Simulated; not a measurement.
# Ho4Tl12, PBE: a self-consistent calculation at fixed positions

Program: an electronic-structure code (development build), plane waves with its own PAW datasets. The cell is strained, with displaced atoms. It was generated, and needn't be a real material.

## Input

Lengths are in Å, energies in eV and positions fractional. Keys for the starting density, mixing and convergence are left out.

```yaml
crystal:
  lattice:
    - [9.041328, 4.641874, 0.114444]
    - [0.039452, 9.204843, 0.240717]
    - [-0.002957, 0.120358, 4.474809]
  atoms:
    - { symbol: Ho, position: [0.987581, 0.988936, 0.044368] }
    - { symbol: Ho, position: [0.997908, 0.508979, 0.004852] }
    - { symbol: Ho, position: [0.481736, 0.228194, 0.009527] }
    - { symbol: Ho, position: [0.501027, 0.761951, 0.037385] }
    - { symbol: Tl, position: [0.996855, 0.240898, 0.51199] }
    - { symbol: Tl, position: [0.017971, 0.740704, 0.444592] }
    - { symbol: Tl, position: [0.519981, 0.010794, 0.570344] }
    - { symbol: Tl, position: [0.473421, 0.502211, 0.460028] }
    - { symbol: Tl, position: [0.266114, 0.386769, 0.479283] }
    - { symbol: Tl, position: [0.249063, 0.892828, 0.449241] }
    - { symbol: Tl, position: [0.73182, 0.120747, 0.513247] }
    - { symbol: Tl, position: [0.737568, 0.626507, 0.486766] }
    - { symbol: Tl, position: [0.251993, 0.122967, 0.033763] }
    - { symbol: Tl, position: [0.277572, 0.592138, 0.912192] }
    - { symbol: Tl, position: [0.764996, 0.374133, 0.990519] }
    - { symbol: Tl, position: [0.740694, 0.861016, 0.013413] }
kpoints:
  mp_grid: { grid: [2, 3, 4], shift: [0.5, 0.5, 0.5] }
magnetization:
  spin_polarized: false
scf:
  occupations: { method: fermi_dirac }
  lower_state_search: "off"
hamiltonian:
  pseudopotentials: { kind: paw }
  xc: pbe
basis:
  ecutwfc: 420
```

## Result

- Free energy: -182595.9963 eV per cell, -11412.2498 eV per atom (its zero depends on the PAW datasets)
- Energy extrapolated to zero smearing: -182594.6565 eV per cell
- Valence electrons: 240
- k-points at the start of the run: 12
- Spin: not polarised

Electrons near each atom are the smooth valence density's integral over a sphere (radii in Å: Ho 1.40, Tl 1.40). The spheres may overlap, only waves up to 11 Å⁻¹ are summed, and the values aren't ionic charges.

| Atom | Electrons |
|---|---|
| Ho 1 | 19.07 |
| Ho 2 | 19.02 |
| Ho 3 | 19.20 |
| Ho 4 | 19.09 |
| Tl 5 | 11.41 |
| Tl 6 | 11.48 |
| Tl 7 | 11.57 |
| Tl 8 | 11.50 |
| Tl 9 | 11.55 |
| Tl 10 | 11.47 |
| Tl 11 | 11.45 |
| Tl 12 | 11.45 |
| Tl 13 | 11.47 |
| Tl 14 | 11.52 |
| Tl 15 | 11.39 |
| Tl 16 | 11.52 |

Long-wave Fourier components of the smooth valence density, as its integral over the cell times exp(-iG·r), in electrons:

| h k l | d, Å | Re | Im |
|---|---|---|---|
| 1 0 0 | 9.021 | -4.99 | -1.88 |
| 1 1 0 | 8.221 | -7.23 | 6.54 |
| 0 1 0 | 8.164 | 2.54 | 0.78 |
| 2 1 0 | 5.053 | 12.3 | -6.84 |
| 1 -1 0 | 5.013 | 0.55 | 2.89 |
| 1 2 0 | 4.597 | 27.6 | -0.52 |
| 2 0 0 | 4.511 | 28.7 | 8.03 |
| 0 0 1 | 4.470 | 28.6 | -12.4 |
| 2 2 0 | 4.111 | -7.82 | -2.16 |
| 0 2 0 | 4.082 | 6.27 | -4.78 |
| 1 0 -1 | 4.008 | 2.51 | 6.75 |
| 1 1 1 | 4.006 | -15.0 | -6.70 |
| 1 0 1 | 4.003 | -1.35 | -2.80 |
| 0 1 1 | 4.002 | 8.78 | -3.03 |

This state isn't known to be the ground state.
